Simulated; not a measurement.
# KRh2P2, a composed functional: a self-consistent calculation at fixed positions

Program: an electronic-structure code (development build), plane waves with its own PAW datasets. The cell matches entry 7222913 of the Crystallography Open Database, at 1.042 times its volume per atom.

## Input

Lengths are in Å, energies in eV and positions fractional. Keys for the starting density, mixing and convergence are left out.

```yaml
crystal:
  lattice:
    - [0.0, 3.937589, 0.0]
    - [3.937589, 0.0, 0.0]
    - [1.968794, 1.968794, -6.582586]
  atoms:
    - { symbol: K, position: [0.0, 0.0, 0.0] }
    - { symbol: Rh, position: [0.75, 0.25, 0.5] }
    - { symbol: Rh, position: [0.25, 0.75, 0.5] }
    - { symbol: P, position: [0.36, 0.36, 0.28] }
    - { symbol: P, position: [0.64, 0.64, 0.72] }
kpoints:
  mp_grid: { grid: [3, 3, 2], shift: [0, 0, 0] }
magnetization:
  spin_polarized: false
scf:
  occupations: { method: fermi_dirac }
hamiltonian:
  pseudopotentials: { kind: paw }
  xc:
    exchange: pbe
    correlation: pbe
    exx: { coeff: 0.293, omega: 0.163 }
basis:
  ecutwfc: 420
```

## Result

The hybrid ran on the mesh above. Its free energy and density were then corrected to a 5×5×3 mesh, by adding the change that a PBE run showed between the two meshes.

- Free energy: -15864.8979 eV per cell, -3172.9796 eV per atom (its zero depends on the PAW datasets)
- Valence electrons: 53
- k-points at the start of the run: 8
- Spin: not polarised

Electrons near each atom are the smooth valence density's integral over a sphere (radii in Å: K 1.40, Rh 1.40, P 1.39). The spheres may overlap, only waves up to 11 Å⁻¹ are summed, and the values aren't ionic charges.

| Atom | Electrons |
|---|---|
| K 1 | 7.85 |
| Rh 2 | 16.41 |
| Rh 3 | 16.41 |
| P 4 | 4.59 |
| P 5 | 4.59 |

Long-wave Fourier components of the smooth valence density, as its integral over the cell times exp(-iG·r), in electrons:

| h k l | d, Å | Re | Im |
|---|---|---|---|
| 0 0 1 | 6.583 | -24.5 | 0.00 |
| 0 1 0 | 3.772 | 2.70 | 0.00 |
| 0 1 1 | 3.772 | 2.71 | 0.00 |
| 1 0 0 | 3.772 | 2.70 | 0.00 |
| 1 0 1 | 3.772 | 2.71 | 0.00 |
| 0 0 2 | 3.291 | 24.4 | 0.00 |
| 0 1 2 | 2.931 | 7.70 | 0.00 |
| 0 1 -1 | 2.931 | 7.70 | 0.00 |
| 1 0 2 | 2.931 | 7.70 | 0.00 |
| 1 0 -1 | 2.931 | 7.70 | 0.00 |
| 1 1 1 | 2.784 | -12.4 | 0.00 |
| 1 -1 0 | 2.784 | -12.4 | 0.00 |
| 1 1 0 | 2.564 | 22.3 | 0.00 |
| 1 1 2 | 2.564 | 22.3 | 0.00 |

This state isn't known to be the ground state.
